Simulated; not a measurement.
# Lu2O6B2, a composed functional: a self-consistent calculation at fixed positions

Program: an electronic-structure code (development build), plane waves with its own PAW datasets. The cell is strained, with displaced atoms. It was generated, and needn't be a real material.

## Input

Lengths are in Å, energies in eV and positions fractional. Keys for the starting density, mixing and convergence are left out.

```yaml
crystal:
  lattice:
    - [2.34557, 4.171811, 0.091479]
    - [-2.350911, 4.174894, 0.014856]
    - [-2.264889, 1.460153, 5.181858]
  atoms:
    - { symbol: Lu, position: [0.003672, 0.004093, 0.996174] }
    - { symbol: Lu, position: [0.510315, 0.991864, 0.508683] }
    - { symbol: O, position: [0.958918, 0.785285, 0.753549] }
    - { symbol: O, position: [0.247511, 0.229564, 0.737527] }
    - { symbol: O, position: [0.528502, 0.490621, 0.752747] }
    - { symbol: O, position: [0.034385, 0.222679, 0.246655] }
    - { symbol: O, position: [0.753607, 0.769283, 0.256446] }
    - { symbol: O, position: [0.463356, 0.507997, 0.24416] }
    - { symbol: B, position: [0.254818, 0.497158, 0.754482] }
    - { symbol: B, position: [0.742328, 0.518293, 0.242719] }
kpoints:
  mp_grid: { grid: [3, 3, 2], shift: [0, 0, 0] }
magnetization:
  spin_polarized: false
scf:
  occupations: { method: fermi_dirac }
hamiltonian:
  pseudopotentials: { kind: paw }
  xc:
    exchange: pbe
    correlation: pbe
    exx: [{ coeff: 0.367, omega: 0.853 }, { coeff: 0.117 }]
basis:
  ecutwfc: 420
```

## Result

The hybrid ran on the mesh above. Its free energy and density were then corrected to a 5×5×4 mesh, by adding the change that a PBE run showed between the two meshes.

- Free energy: -33191.7310 eV per cell, -3319.1731 eV per atom (its zero depends on the PAW datasets)
- Valence electrons: 92
- k-points at the start of the run: 10
- Spin: not polarised

Electrons near each atom are the smooth valence density's integral over a sphere (radii in Å: Lu 1.40, O 0.95, B 1.15). The spheres may overlap, only waves up to 11 Å⁻¹ are summed, and the values aren't ionic charges.

| Atom | Electrons |
|---|---|
| Lu 1 | 23.25 |
| Lu 2 | 23.28 |
| O 3 | 6.02 |
| O 4 | 6.06 |
| O 5 | 6.07 |
| O 6 | 5.99 |
| O 7 | 6.11 |
| O 8 | 6.01 |
| B 9 | 5.94 |
| B 10 | 6.00 |

Long-wave Fourier components of the smooth valence density, as the integral over the cell of the density times exp(-iG·r), in electrons:

| h k l | d, Å | Re | Im |
|---|---|---|---|
| 0 0 1 | 5.199 | 0.05 | 1.62 |
| 1 1 0 | 4.005 | -0.55 | -0.39 |
| 1 0 0 | 3.995 | 0.05 | 0.76 |
| 0 1 1 | 3.946 | 0.45 | 0.54 |
| 1 1 1 | 3.719 | 28.8 | -1.52 |
| 0 1 0 | 3.649 | 28.1 | 0.53 |
| 1 0 -1 | 3.561 | 29.0 | -0.76 |
| 1 0 1 | 2.881 | 40.7 | -1.93 |
| 1 1 -1 | 2.813 | 42.2 | -0.68 |
| 0 1 2 | 2.802 | 39.7 | -0.48 |
| 0 0 2 | 2.599 | 4.69 | -1.46 |
| 1 1 2 | 2.530 | -0.07 | 1.80 |
| 0 1 -1 | 2.501 | -0.90 | -2.45 |
| 1 0 -2 | 2.432 | 0.96 | -1.90 |

This state isn't known to be the ground state.
